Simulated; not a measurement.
# Ba2B2O6Mg, r2SCAN: a self-consistent calculation at fixed positions

Program: an electronic-structure code (development build), plane waves with its own PAW datasets. The cell is a slab in vacuum. It was generated, and needn't be a real material.

## Input

Lengths are in Å, energies in eV and positions fractional. Keys for the starting density, mixing and convergence are left out.

```yaml
crystal:
  lattice:
    - [5.210732, 0.0, 0.0]
    - [2.837522, -4.800397, 0.0]
    - [0.0, 0.0, 21.86358831]
  atoms:
    - { symbol: Ba, position: [0.912363, 0.930179, 0.61122576] }
    - { symbol: Ba, position: [0.568633, 0.594481, 0.52841286] }
    - { symbol: B, position: [0.237728, 0.269572, 0.50220064] }
    - { symbol: B, position: [0.573896, 0.569625, 0.38882698] }
    - { symbol: O, position: [0.533803, 0.11573, 0.50219642] }
    - { symbol: O, position: [0.084744, 0.115498, 0.50425186] }
    - { symbol: O, position: [0.095127, 0.562909, 0.50338341] }
    - { symbol: O, position: [0.27412, 0.727126, 0.38887128] }
    - { symbol: O, position: [0.719791, 0.270757, 0.38877424] }
    - { symbol: O, position: [0.721224, 0.722768, 0.39012437] }
    - { symbol: Mg, position: [0.907405, 0.91758, 0.44682351] }
kpoints:
  mp_grid: { grid: [4, 4, 1], shift: [0.0, 0.0, 0.0] }
magnetization:
  spin_polarized: false
scf:
  occupations: { method: gaussian, width: 0.0165 }
  lower_state_search: "off"
hamiltonian:
  pseudopotentials: { kind: paw }
  xc: r2scan
efield:
  axis: 3
  dipole_correction: true
basis:
  ecutwfc: 500
```

## Result

- Free energy: -17586.8504 eV per cell, -1598.8046 eV per atom (its zero depends on the PAW datasets)
- Energy extrapolated to zero smearing: -17586.8492 eV per cell
- Valence electrons: 72
- k-points at the start of the run: 10
- Spin: not polarised

Electrons near each atom are the smooth valence density's integral over a sphere (radii in Å: Ba 1.40, B 1.15, O 0.95, Mg 1.40). The spheres may overlap, only waves up to 11 Å⁻¹ are summed, and the values aren't ionic charges.

| Atom | Electrons |
|---|---|
| Ba 1 | 7.31 |
| Ba 2 | 7.41 |
| B 3 | 5.14 |
| B 4 | 5.08 |
| O 5 | 5.94 |
| O 6 | 5.84 |
| O 7 | 5.88 |
| O 8 | 5.74 |
| O 9 | 5.66 |
| O 10 | 5.67 |
| Mg 11 | 9.38 |

Long-wave Fourier components of the smooth valence density, as the integral over the cell of the density times exp(-iG·r), in electrons:

| h k l | d, Å | Re | Im |
|---|---|---|---|
| 0 0 1 | 21.864 | -63.2 | -8.42 |
| 0 0 2 | 10.932 | 41.5 | 13.5 |
| 0 0 3 | 7.288 | -17.8 | -12.8 |
| 0 0 4 | 5.466 | 2.08 | 6.60 |
| 0 1 0 | 4.800 | 6.33 | 9.14 |
| 0 1 1 | 4.689 | -2.59 | -4.01 |
| 0 1 -1 | 4.689 | -8.87 | -9.54 |
| 1 1 0 | 4.671 | 10.6 | 7.92 |
| 1 1 1 | 4.568 | -9.51 | -10.3 |
| 1 1 -1 | 4.568 | -6.20 | -4.00 |
| 1 0 0 | 4.486 | 5.86 | 9.42 |
| 0 1 2 | 4.395 | -0.94 | -2.07 |
| 0 1 -2 | 4.395 | 9.32 | 3.78 |
| 1 0 1 | 4.394 | -2.30 | -4.29 |

This state isn't known to be the ground state.
